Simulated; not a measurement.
# Hg2Pd4, a composed functional: a self-consistent calculation at fixed positions

Program: an electronic-structure code (development build), plane waves with its own PAW datasets. The cell is a known structure type with other elements put in, then strained and with its atoms displaced. It was generated, and needn't be a real material.

## Input

Lengths are in Å, energies in eV and positions fractional. Keys for the starting density, mixing and convergence are left out.

```yaml
crystal:
  lattice:
    - [0.008746, 3.690142, 3.575355]
    - [3.611887, -0.000932, 3.585034]
    - [3.622973, 3.710906, -0.012017]
  atoms:
    - { symbol: Hg, position: [0.003136, 0.029601, 0.97976] }
    - { symbol: Hg, position: [0.234112, 0.235061, 0.251238] }
    - { symbol: Pd, position: [0.626367, 0.624066, 0.641345] }
    - { symbol: Pd, position: [0.159037, 0.62649, 0.614388] }
    - { symbol: Pd, position: [0.642043, 0.637711, 0.101889] }
    - { symbol: Pd, position: [0.610313, 0.118794, 0.623166] }
kpoints:
  mp_grid: { grid: [4, 4, 4], shift: [0.0, 0.5, 0.5] }
magnetization:
  spin_polarized: false
scf:
  occupations: { method: gaussian, width: 0.0209 }
  lower_state_search: "off"
hamiltonian:
  pseudopotentials: { kind: paw }
  xc:
    exchange: { pbe: { weight: 1.0, kappa: 0.911, mu: 0.1319 } }
    correlation: pbe
basis:
  ecutwfc: 420
```

## Result

- Free energy: -54956.9228 eV per cell, -9159.4871 eV per atom (its zero depends on the PAW datasets)
- Energy extrapolated to zero smearing: -54956.9213 eV per cell
- Valence electrons: 112
- k-points at the start of the run: 32
- Spin: not polarised

Electrons near each atom are the smooth valence density's integral over a sphere (radii in Å: Hg 1.40, Pd 1.40). The spheres may overlap, only waves up to 11 Å⁻¹ are summed, and the values aren't ionic charges.

| Atom | Electrons |
|---|---|
| Hg 1 | 18.59 |
| Hg 2 | 18.58 |
| Pd 3 | 17.58 |
| Pd 4 | 17.58 |
| Pd 5 | 17.56 |
| Pd 6 | 17.59 |

Long-wave Fourier components of the smooth valence density, as its integral over the cell times exp(-iG·r), in electrons:

| h k l | d, Å | Re | Im |
|---|---|---|---|
| 0 0 1 | 4.211 | -3.25 | 8.38 |
| 0 1 0 | 4.194 | -2.24 | 3.10 |
| 1 1 1 | 4.193 | -6.90 | -6.48 |
| 1 0 0 | 4.179 | -5.17 | 2.68 |
| 1 0 1 | 3.701 | 1.33 | 0.22 |
| 0 1 1 | 3.613 | -2.02 | -2.02 |
| 1 1 0 | 3.586 | -1.33 | -5.84 |
| 1 1 2 | 2.592 | 21.6 | 4.15 |
| 0 1 -1 | 2.583 | 21.2 | 0.08 |
| 1 -1 0 | 2.578 | 21.6 | 2.96 |
| 2 1 1 | 2.568 | 21.4 | 7.65 |
| 1 0 -1 | 2.546 | 21.7 | 6.63 |
| 1 2 1 | 2.544 | 20.5 | -3.52 |
| 1 0 2 | 2.227 | 18.9 | 24.0 |

This state isn't known to be the ground state.
